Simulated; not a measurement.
# Nb2P2O8, r2SCAN +U: a self-consistent calculation at fixed positions

Program: an electronic-structure code (development build), plane waves with its own PAW datasets. The cell is a known structure type with other elements put in, at an estimated volume. It was generated, and needn't be a real material.

## Input

Lengths are in Å, energies in eV and positions fractional. Keys for the starting density, mixing and convergence are left out.

```yaml
crystal:
  lattice:
    - [4.58142196, 0.0, 0.0]
    - [0.0, 6.62804, 0.0]
    - [-0.48522699, 0.0, 4.39512293]
  atoms:
    - { symbol: Nb, position: [0.144, 0.0, 0.175] }
    - { symbol: Nb, position: [0.856, 0.5, 0.825] }
    - { symbol: P, position: [0.31, 0.5, 0.325] }
    - { symbol: P, position: [0.69, 0.0, 0.675] }
    - { symbol: O, position: [0.22, 0.332, 0.125] }
    - { symbol: O, position: [0.78, 0.832, 0.875] }
    - { symbol: O, position: [0.108, 0.668, 0.257] }
    - { symbol: O, position: [0.892, 0.168, 0.743] }
    - { symbol: O, position: [0.607, 0.561, 0.278] }
    - { symbol: O, position: [0.393, 0.061, 0.722] }
    - { symbol: O, position: [0.3, 0.439, 0.64] }
    - { symbol: O, position: [0.7, 0.939, 0.36] }
kpoints:
  mp_grid: { grid: [4, 3, 4], shift: [0.5, 0.5, 0.5] }
magnetization:
  spin_polarized: false
scf:
  occupations: { method: fermi_dirac, width: 0.02 }
  lower_state_search: "off"
hamiltonian:
  pseudopotentials: { kind: paw }
  xc: r2scan
  hubbard:
    projectors: all-electron-ortho-atomic
    sites: [{ species: Nb, l: d, u_eff: 1.35 }]
basis:
  ecutwfc: 500
```

## Result

- Free energy: -15191.7662 eV per cell, -1265.9805 eV per atom (its zero depends on the PAW datasets)
- Energy extrapolated to zero smearing: -15191.7662 eV per cell
- Valence electrons: 84
- k-points at the start of the run: 16
- Spin: not polarised

Electrons near each atom are the smooth valence density's integral over a sphere (radii in Å: Nb 1.40, P 1.39, O 0.95). The spheres may overlap, only waves up to 11 Å⁻¹ are summed, and the values aren't ionic charges.

| Atom | Electrons |
|---|---|
| Nb 1 | 10.88 |
| Nb 2 | 10.88 |
| P 3 | 11.78 |
| P 4 | 11.78 |
| O 5 | 6.07 |
| O 6 | 6.07 |
| O 7 | 6.05 |
| O 8 | 6.05 |
| O 9 | 6.01 |
| O 10 | 6.01 |
| O 11 | 6.03 |
| O 12 | 6.03 |

Eigenvalues of the Hubbard occupation matrices (for one spin):

- Nb 1 4d: 0.13 0.16 0.18 0.20 0.96
- Nb 2 4d: 0.13 0.16 0.18 0.20 0.96

Long-wave Fourier components of the smooth valence density, as its integral over the cell times exp(-iG·r), in electrons:

| h k l | d, Å | Re | Im |
|---|---|---|---|
| 1 0 0 | 4.554 | 7.97 | 0.00 |
| 0 0 1 | 4.395 | 4.18 | 0.00 |
| 1 1 0 | 3.753 | -9.02 | 2.61 |
| 1 -1 0 | 3.753 | 9.02 | 2.61 |
| 0 1 1 | 3.663 | 9.11 | 0.17 |
| 0 1 -1 | 3.663 | -9.11 | -0.17 |
| 1 0 -1 | 3.352 | 21.9 | 0.00 |
| 0 2 0 | 3.314 | 22.0 | 0.01 |
| 1 0 1 | 3.002 | -3.63 | 0.00 |
| 1 1 -1 | 2.991 | -4.54 | 1.45 |
| 1 -1 -1 | 2.991 | 4.54 | 1.45 |
| 1 1 1 | 2.735 | -1.51 | -14.8 |
| 1 -1 1 | 2.735 | 1.51 | -14.8 |
| 1 2 0 | 2.680 | -4.48 | -1.76 |

This state isn't known to be the ground state.
